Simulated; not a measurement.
# Sr2Ni2Cd4, r2SCAN: a self-consistent calculation at fixed positions

Program: an electronic-structure code (development build), plane waves with its own PAW datasets. The cell is a known structure type with other elements put in, then strained and with its atoms displaced. It was generated, and needn't be a real material.

## Input

Lengths are in Å, energies in eV and positions fractional. Keys for the starting density, mixing and convergence are left out.

```yaml
crystal:
  lattice:
    - [4.063321, -0.007915, 0.010291]
    - [2.049742, -9.17049, 0.002332]
    - [-0.011251, -0.001346, -4.40551]
  atoms:
    - { symbol: Sr, position: [0.392476, 0.314935, 0.770529] }
    - { symbol: Sr, position: [0.660575, 0.661319, 0.243538] }
    - { symbol: Ni, position: [0.032826, 0.877301, 0.738743] }
    - { symbol: Ni, position: [0.876093, 0.143013, 0.23153] }
    - { symbol: Cd, position: [0.953198, 0.111176, 0.758624] }
    - { symbol: Cd, position: [0.038286, 0.892698, 0.222448] }
    - { symbol: Cd, position: [0.163788, 0.630708, 0.771735] }
    - { symbol: Cd, position: [0.829922, 0.374667, 0.303097] }
kpoints:
  mp_grid: { grid: [5, 2, 4], shift: [0.0, 0.5, 0.5] }
magnetization:
  spin_polarized: false
scf:
  occupations: { method: fermi_dirac }
  lower_state_search: "off"
hamiltonian:
  pseudopotentials: { kind: paw }
  xc: r2scan
basis:
  ecutwfc: 500
```

## Result

- Free energy: -51865.1458 eV per cell, -6483.1432 eV per atom (its zero depends on the PAW datasets)
- Energy extrapolated to zero smearing: -51865.0879 eV per cell
- Valence electrons: 136
- k-points at the start of the run: 20
- Spin: not polarised

Electrons near each atom are the smooth valence density's integral over a sphere (radii in Å: Sr 1.40, Ni 1.38, Cd 1.40). The spheres may overlap, only waves up to 11 Å⁻¹ are summed, and the values aren't ionic charges.

| Atom | Electrons |
|---|---|
| Sr 1 | 8.29 |
| Sr 2 | 8.27 |
| Ni 3 | 18.48 |
| Ni 4 | 18.46 |
| Cd 5 | 19.56 |
| Cd 6 | 19.39 |
| Cd 7 | 19.07 |
| Cd 8 | 19.18 |

Long-wave Fourier components of the smooth valence density, as its integral over the cell times exp(-iG·r), in electrons:

| h k l | d, Å | Re | Im |
|---|---|---|---|
| 0 1 0 | 9.166 | 18.1 | -2.03 |
| 0 2 0 | 4.583 | -5.45 | -0.82 |
| 0 0 1 | 4.405 | 2.41 | 1.01 |
| 0 1 1 | 3.972 | -9.14 | 5.77 |
| 1 1 0 | 3.970 | 61.3 | 7.22 |
| 0 1 -1 | 3.970 | 18.8 | 1.60 |
| 1 0 0 | 3.964 | 63.7 | 10.1 |
| 1 2 0 | 3.390 | 8.63 | 1.91 |
| 1 -1 0 | 3.377 | 4.94 | -0.43 |
| 0 2 1 | 3.177 | 18.0 | -6.38 |
| 0 2 -1 | 3.175 | -18.9 | -7.99 |
| 0 3 0 | 3.055 | -5.36 | 5.76 |
| 1 1 -1 | 2.956 | 33.8 | 7.07 |
| 1 0 -1 | 2.954 | -32.7 | -7.92 |

This state isn't known to be the ground state.
